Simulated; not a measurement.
# F4Cl4Sn4, PBE: a self-consistent calculation at fixed positions

Program: an electronic-structure code (development build), plane waves with its own PAW datasets. The cell is a slab in vacuum. It was generated, and needn't be a real material.

## Input

Lengths are in Å, energies in eV and positions fractional. Keys for the starting density, mixing and convergence are left out.

```yaml
crystal:
  lattice:
    - [4.137497, 0.0, 0.0]
    - [0.001383, -6.024993, 0.0]
    - [0.0, 0.0, 25.74421116]
  atoms:
    - { symbol: F, position: [0.256134, 0.385319, 0.40859299] }
    - { symbol: F, position: [0.784443, 0.104598, 0.60610583] }
    - { symbol: F, position: [0.30632, 0.881178, 0.59368026] }
    - { symbol: F, position: [0.781867, 0.605347, 0.39364167] }
    - { symbol: Cl, position: [0.30994, 0.401356, 0.55016093] }
    - { symbol: Cl, position: [0.753907, 0.09196, 0.3391919] }
    - { symbol: Cl, position: [0.277427, 0.892956, 0.4567744] }
    - { symbol: Cl, position: [0.823623, 0.590993, 0.6608081] }
    - { symbol: Sn, position: [0.305151, 0.19757, 0.6330035] }
    - { symbol: Sn, position: [0.754891, 0.298999, 0.43686653] }
    - { symbol: Sn, position: [0.240537, 0.716834, 0.36457382] }
    - { symbol: Sn, position: [0.777831, 0.763065, 0.56276465] }
kpoints:
  mp_grid: { grid: [4, 3, 1], shift: [0.5, 0.5, 0.0] }
magnetization:
  spin_polarized: false
scf:
  occupations: { method: fermi_dirac }
hamiltonian:
  pseudopotentials: { kind: paw }
  xc: pbe
basis:
  ecutwfc: 420
```

## Result

- Free energy: -31656.0369 eV per cell, -2638.0031 eV per atom (its zero depends on the PAW datasets)
- Energy extrapolated to zero smearing: -31656.0369 eV per cell
- Valence electrons: 112
- k-points at the start of the run: 6
- Spin: not polarised

Electrons near each atom are the smooth valence density's integral over a sphere (radii in Å: F 0.96, Cl 1.28, Sn 1.40). The spheres may overlap, only waves up to 11 Å⁻¹ are summed, and the values aren't ionic charges.

| Atom | Electrons |
|---|---|
| F 1 | 6.73 |
| F 2 | 6.73 |
| F 3 | 6.73 |
| F 4 | 6.75 |
| Cl 5 | 6.26 |
| Cl 6 | 6.16 |
| Cl 7 | 6.20 |
| Cl 8 | 6.16 |
| Sn 9 | 12.12 |
| Sn 10 | 12.02 |
| Sn 11 | 12.01 |
| Sn 12 | 11.96 |

Long-wave Fourier components of the smooth valence density, as the integral over the cell of the density times exp(-iG·r), in electrons:

| h k l | d, Å | Re | Im |
|---|---|---|---|
| 0 0 1 | 25.744 | -87.2 | 0.23 |
| 0 0 2 | 12.872 | 29.8 | -0.60 |
| 0 0 3 | 8.581 | 24.1 | 0.93 |
| 0 0 4 | 6.436 | -47.4 | -0.84 |
| 0 1 0 | 6.025 | -1.48 | 1.24 |
| 0 1 1 | 5.867 | 6.28 | 5.92 |
| 0 1 -1 | 5.867 | -3.01 | -7.83 |
| 0 1 2 | 5.457 | -5.73 | -13.8 |
| 0 1 -2 | 5.457 | 1.99 | 14.5 |
| 0 0 5 | 5.149 | 39.5 | 0.11 |
| 0 1 3 | 4.931 | -2.86 | 18.0 |
| 0 1 -3 | 4.931 | 6.20 | -18.0 |
| 0 1 4 | 4.399 | 16.6 | -13.0 |
| 0 1 -4 | 4.399 | -18.0 | 13.5 |

This state isn't known to be the ground state.
